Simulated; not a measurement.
# Rb2Se6Tb2Zn2, PBE: a self-consistent calculation at fixed positions

Program: an electronic-structure code (development build), plane waves with its own PAW datasets. The cell is disordered. It was generated, and needn't be a real material.

## Input

Lengths are in Å, energies in eV and positions fractional. Keys for the starting density, mixing and convergence are left out.

```yaml
crystal:
  lattice:
    - [7.401501, 0.188966, -0.924287]
    - [-0.542578, 7.102167, -0.01719]
    - [-0.130279, -0.650908, 7.62737]
  atoms:
    - { symbol: Rb, position: [0.663652, 0.502347, 0.802988] }
    - { symbol: Rb, position: [0.418359, 0.71894, 0.218447] }
    - { symbol: Se, position: [0.178026, 0.300767, 0.355668] }
    - { symbol: Se, position: [0.424162, 0.080159, 0.538084] }
    - { symbol: Tb, position: [0.667529, 0.023527, 0.94089] }
    - { symbol: Tb, position: [0.922833, 0.874619, 0.578375] }
    - { symbol: Se, position: [0.289402, 0.667778, 0.616436] }
    - { symbol: Se, position: [0.285567, 0.219426, 0.82767] }
    - { symbol: Se, position: [0.917215, 0.739332, 0.16735] }
    - { symbol: Se, position: [0.10446, 0.039181, 0.058491] }
    - { symbol: Zn, position: [0.069551, 0.422289, 0.024128] }
    - { symbol: Zn, position: [0.737516, 0.271446, 0.413428] }
kpoints:
  mp_grid: { grid: [3, 3, 3], shift: [0.0, 0.5, 0.0] }
magnetization:
  spin_polarized: false
scf:
  occupations: { method: fermi_dirac }
  lower_state_search: "off"
hamiltonian:
  pseudopotentials: { kind: paw }
  xc: pbe
basis:
  ecutwfc: 420
```

## Result

- Free energy: -65867.4140 eV per cell, -5488.9512 eV per atom (its zero depends on the PAW datasets)
- Energy extrapolated to zero smearing: -65866.4401 eV per cell
- Valence electrons: 176
- k-points at the start of the run: 14
- Spin: not polarised

Electrons near each atom are the smooth valence density's integral over a sphere (radii in Å: Rb 1.40, Se 1.40, Tb 1.40, Zn 1.40). The spheres may overlap, only waves up to 11 Å⁻¹ are summed, and the values aren't ionic charges.

| Atom | Electrons |
|---|---|
| Rb 1 | 7.48 |
| Rb 2 | 7.46 |
| Se 3 | 14.72 |
| Se 4 | 14.79 |
| Tb 5 | 16.78 |
| Tb 6 | 16.73 |
| Se 7 | 14.81 |
| Se 8 | 14.86 |
| Se 9 | 14.90 |
| Se 10 | 14.81 |
| Zn 11 | 10.97 |
| Zn 12 | 10.87 |

Long-wave Fourier components of the smooth valence density, as its integral over the cell times exp(-iG·r), in electrons:

| h k l | d, Å | Re | Im |
|---|---|---|---|
| 0 0 1 | 7.545 | -0.24 | 3.19 |
| 1 0 0 | 7.371 | 16.3 | -19.1 |
| 0 1 0 | 7.082 | 25.5 | -10.8 |
| 1 0 -1 | 5.710 | 10.9 | 30.1 |
| 0 1 -1 | 5.425 | 1.85 | -11.6 |
| 1 -1 0 | 5.276 | 13.8 | -1.41 |
| 1 1 0 | 4.953 | -20.4 | 20.8 |
| 0 1 1 | 4.937 | 5.37 | 4.43 |
| 1 0 1 | 4.922 | 17.9 | -14.7 |
| 1 1 -1 | 4.494 | -6.34 | -11.2 |
| 1 -1 -1 | 4.397 | 6.55 | 8.59 |
| 1 -1 1 | 4.253 | 15.1 | 7.90 |
| 1 1 1 | 3.859 | -24.7 | -4.57 |
| 0 0 2 | 3.772 | 26.7 | -9.93 |

This state isn't known to be the ground state.
